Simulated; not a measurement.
# Co2F6Na2, PBE: a self-consistent calculation at fixed positions

Program: an electronic-structure code (development build), plane waves with its own PAW datasets. The cell is a known structure type with other elements put in, at an estimated volume. It was generated, and needn't be a real material.

## Input

Lengths are in Å, energies in eV and positions fractional. Keys for the starting density, mixing and convergence are left out.

```yaml
crystal:
  lattice:
    - [0.0, 4.15625141, 4.15625141]
    - [4.15625141, 0.0, 4.15625141]
    - [4.15625141, 4.15625141, 0.0]
  symmetry: { detect: false, time_reversal: true }
  atoms:
    - { symbol: Co, position: [0.0, 0.0, 0.0], spin: 3.0 }
    - { symbol: Co, position: [0.5, 0.5, 0.5], spin: -3.0 }
    - { symbol: F, position: [0.75, 0.25, 0.25] }
    - { symbol: F, position: [0.25, 0.75, 0.75] }
    - { symbol: F, position: [0.25, 0.75, 0.25] }
    - { symbol: F, position: [0.75, 0.25, 0.75] }
    - { symbol: F, position: [0.25, 0.25, 0.75] }
    - { symbol: F, position: [0.75, 0.75, 0.25] }
    - { symbol: Na, position: [0.25, 0.25, 0.25] }
    - { symbol: Na, position: [0.75, 0.75, 0.75] }
kpoints:
  mp_grid: { grid: [4, 4, 4], shift: [0.0, 0.0, 0.0] }
magnetization:
  spin_polarized: true
scf:
  occupations: { method: fermi_dirac }
hamiltonian:
  pseudopotentials: { kind: paw }
  xc: pbe
basis:
  ecutwfc: 420
```

## Result

- Free energy: -18079.3284 eV per cell, -1807.9328 eV per atom (its zero depends on the PAW datasets)
- Energy extrapolated to zero smearing: -18079.2973 eV per cell
- Valence electrons: 94
- k-points at the start of the run: 36
- Spin: collinear
- Total spin moment of the cell: about 0.0 μB

Electrons near each atom are the smooth valence density's integral over a sphere (radii in Å: Co 1.39, F 0.96, Na 1.40). The spheres may overlap, only waves up to 11 Å⁻¹ are summed, and the values aren't ionic charges. The spin moments are the program's own, from other spheres that don't overlap.

| Atom | Electrons | Spin moment, μB |
|---|---|---|
| Co 1 | 16.23 | 2.51 |
| Co 2 | 16.23 | -2.51 |
| F 3 | 6.69 | 0.00 |
| F 4 | 6.69 | 0.00 |
| F 5 | 6.69 | 0.00 |
| F 6 | 6.69 | 0.00 |
| F 7 | 6.69 | 0.00 |
| F 8 | 6.69 | 0.00 |
| Na 9 | 8.07 | 0.00 |
| Na 10 | 8.07 | 0.00 |

Long-wave Fourier components of the smooth valence density, as the integral over the cell of the density times exp(-iG·r), in electrons:

| h k l | d, Å | Re | Im |
|---|---|---|---|
| 0 1 1 | 4.156 | 25.9 | 0.00 |
| 1 0 1 | 4.156 | 25.9 | 0.00 |
| 1 1 0 | 4.156 | 25.9 | 0.00 |
| 0 1 -1 | 2.939 | 26.7 | 0.00 |
| 1 0 -1 | 2.939 | 26.8 | 0.00 |
| 1 1 2 | 2.939 | 26.8 | 0.00 |
| 1 2 1 | 2.939 | 26.8 | 0.00 |
| 1 -1 0 | 2.939 | 26.8 | 0.00 |
| 2 1 1 | 2.939 | 26.9 | 0.00 |
| 1 1 -1 | 2.506 | -0.04 | 0.00 |
| 1 2 0 | 2.506 | 0.04 | 0.00 |
| 1 2 2 | 2.506 | 0.07 | 0.00 |
| 2 1 0 | 2.506 | -0.03 | 0.00 |
| 2 1 2 | 2.506 | 0.03 | 0.00 |

This state isn't known to be the ground state.
